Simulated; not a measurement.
# W8P8, PBE: a self-consistent calculation at fixed positions

Program: an electronic-structure code (development build), plane waves with its own PAW datasets. The cell is strained, with displaced atoms. It was generated, and needn't be a real material.

## Input

Lengths are in Å, energies in eV and positions fractional. Keys for the starting density, mixing and convergence are left out.

```yaml
crystal:
  lattice:
    - [6.601036, -0.166803, 0.058146]
    - [-0.123064, 5.841359, 3.337142]
    - [0.060548, 0.076592, 6.539054]
  atoms:
    - { symbol: W, position: [0.155321, 0.98851, 0.115198] }
    - { symbol: W, position: [0.180787, 0.007798, 0.616628] }
    - { symbol: W, position: [0.842572, 0.000648, 0.379879] }
    - { symbol: W, position: [0.83586, 0.00519, 0.876421] }
    - { symbol: W, position: [0.688293, 0.492584, 0.151097] }
    - { symbol: W, position: [0.661205, 0.505864, 0.606295] }
    - { symbol: W, position: [0.343556, 0.500705, 0.366823] }
    - { symbol: W, position: [0.31704, 0.465802, 0.876951] }
    - { symbol: P, position: [0.587261, 0.203087, 0.00825] }
    - { symbol: P, position: [0.62543, 0.198613, 0.533707] }
    - { symbol: P, position: [0.379825, 0.803851, 0.478389] }
    - { symbol: P, position: [0.355083, 0.786474, 0.004316] }
    - { symbol: P, position: [0.125716, 0.295582, 0.223963] }
    - { symbol: P, position: [0.129524, 0.302837, 0.711329] }
    - { symbol: P, position: [0.877803, 0.710427, 0.268462] }
    - { symbol: P, position: [0.901556, 0.678673, 0.777406] }
kpoints:
  mp_grid: { grid: [3, 3, 3], shift: [0.5, 0.0, 0.5] }
magnetization:
  spin_polarized: false
scf:
  occupations: { method: fermi_dirac }
  lower_state_search: "off"
hamiltonian:
  pseudopotentials: { kind: paw }
  xc: pbe
basis:
  ecutwfc: 420
```

## Result

- Free energy: -89123.5558 eV per cell, -5570.2222 eV per atom (its zero depends on the PAW datasets)
- Energy extrapolated to zero smearing: -89123.3871 eV per cell
- Valence electrons: 152
- k-points at the start of the run: 14
- Spin: not polarised

Electrons near each atom are the smooth valence density's integral over a sphere (radii in Å: W 1.40, P 1.39). The spheres may overlap, only waves up to 11 Å⁻¹ are summed, and the values aren't ionic charges.

| Atom | Electrons |
|---|---|
| W 1 | 12.92 |
| W 2 | 12.76 |
| W 3 | 12.65 |
| W 4 | 12.69 |
| W 5 | 12.73 |
| W 6 | 12.85 |
| W 7 | 13.00 |
| W 8 | 12.89 |
| P 9 | 4.92 |
| P 10 | 5.23 |
| P 11 | 4.96 |
| P 12 | 5.27 |
| P 13 | 5.30 |
| P 14 | 5.40 |
| P 15 | 5.49 |
| P 16 | 4.88 |

Long-wave Fourier components of the smooth valence density, as its integral over the cell times exp(-iG·r), in electrons:

| h k l | d, Å | Re | Im |
|---|---|---|---|
| 1 0 0 | 6.593 | 2.21 | -1.79 |
| 0 1 0 | 5.796 | -0.26 | -2.79 |
| 0 1 1 | 5.753 | 4.98 | 1.21 |
| 0 0 1 | 5.636 | -1.88 | -2.60 |
| 1 -1 0 | 4.470 | 35.8 | -2.78 |
| 1 0 1 | 4.375 | 5.87 | -2.14 |
| 1 -1 -1 | 4.355 | -0.55 | 1.02 |
| 1 1 1 | 4.316 | -4.72 | 0.01 |
| 1 1 0 | 4.245 | 32.2 | 0.81 |
| 1 0 -1 | 4.199 | 0.91 | -2.49 |
| 0 2 1 | 3.362 | -1.20 | 2.51 |
| 2 0 0 | 3.297 | -31.8 | 1.48 |
| 0 1 -1 | 3.292 | -1.30 | -2.70 |
| 0 1 2 | 3.268 | 6.85 | -0.28 |

This state isn't known to be the ground state.
